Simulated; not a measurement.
# CeS2Pt, PBE: a self-consistent calculation at fixed positions

Program: an electronic-structure code (development build), plane waves with its own PAW datasets. The cell is a known structure type with other elements put in, then strained and with its atoms displaced. It was generated, and needn't be a real material.

## Input

Lengths are in Å, energies in eV and positions fractional. Keys for the starting density, mixing and convergence are left out.

```yaml
crystal:
  lattice:
    - [1.977527, 3.448443, 0.012978]
    - [-1.956043, 3.43604, 0.009532]
    - [-0.000983, -2.27153, 7.044262]
  atoms:
    - { symbol: Ce, position: [0.490572, 0.473324, 0.488147] }
    - { symbol: S, position: [0.25532, 0.191237, 0.706435] }
    - { symbol: S, position: [0.79007, 0.756832, 0.342682] }
    - { symbol: Pt, position: [0.040659, 0.938945, 0.016876] }
kpoints:
  mp_grid: { grid: [5, 5, 3], shift: [0.5, 0.0, 0.5] }
magnetization:
  spin_polarized: false
scf:
  occupations: { method: fermi_dirac }
  lower_state_search: "off"
hamiltonian:
  pseudopotentials: { kind: paw }
  xc: pbe
basis:
  ecutwfc: 420
```

## Result

- Free energy: -20904.0102 eV per cell, -5226.0025 eV per atom (its zero depends on the PAW datasets)
- Energy extrapolated to zero smearing: -20903.9644 eV per cell
- Valence electrons: 42
- k-points at the start of the run: 38
- Spin: not polarised

Electrons near each atom are the smooth valence density's integral over a sphere (radii in Å: Ce 1.40, S 1.32, Pt 1.40). The spheres may overlap, only waves up to 11 Å⁻¹ are summed, and the values aren't ionic charges.

| Atom | Electrons |
|---|---|
| Ce 1 | 9.61 |
| S 2 | 5.30 |
| S 3 | 5.58 |
| Pt 4 | 16.48 |

Long-wave Fourier components of the smooth valence density, as its integral over the cell times exp(-iG·r), in electrons:

| h k l | d, Å | Re | Im |
|---|---|---|---|
| 0 0 1 | 7.052 | 2.20 | -1.77 |
| 0 0 2 | 3.526 | 13.9 | -0.45 |
| 1 1 -1 | 3.394 | 7.00 | 2.07 |
| 1 0 0 | 3.383 | 6.86 | -3.46 |
| 0 1 0 | 3.364 | 7.03 | 3.81 |
| 1 1 0 | 3.280 | 11.0 | 2.58 |
| 1 0 -1 | 3.253 | 11.0 | -1.87 |
| 0 1 -1 | 3.240 | 9.84 | 4.11 |
| 1 0 1 | 2.881 | 18.0 | -4.38 |
| 1 1 -2 | 2.876 | 18.0 | 5.18 |
| 0 1 1 | 2.866 | 18.0 | 3.89 |
| 1 1 1 | 2.679 | 9.13 | -1.29 |
| 1 0 -2 | 2.656 | 8.88 | 0.38 |
| 0 1 -2 | 2.651 | 6.65 | 6.52 |

This state isn't known to be the ground state.
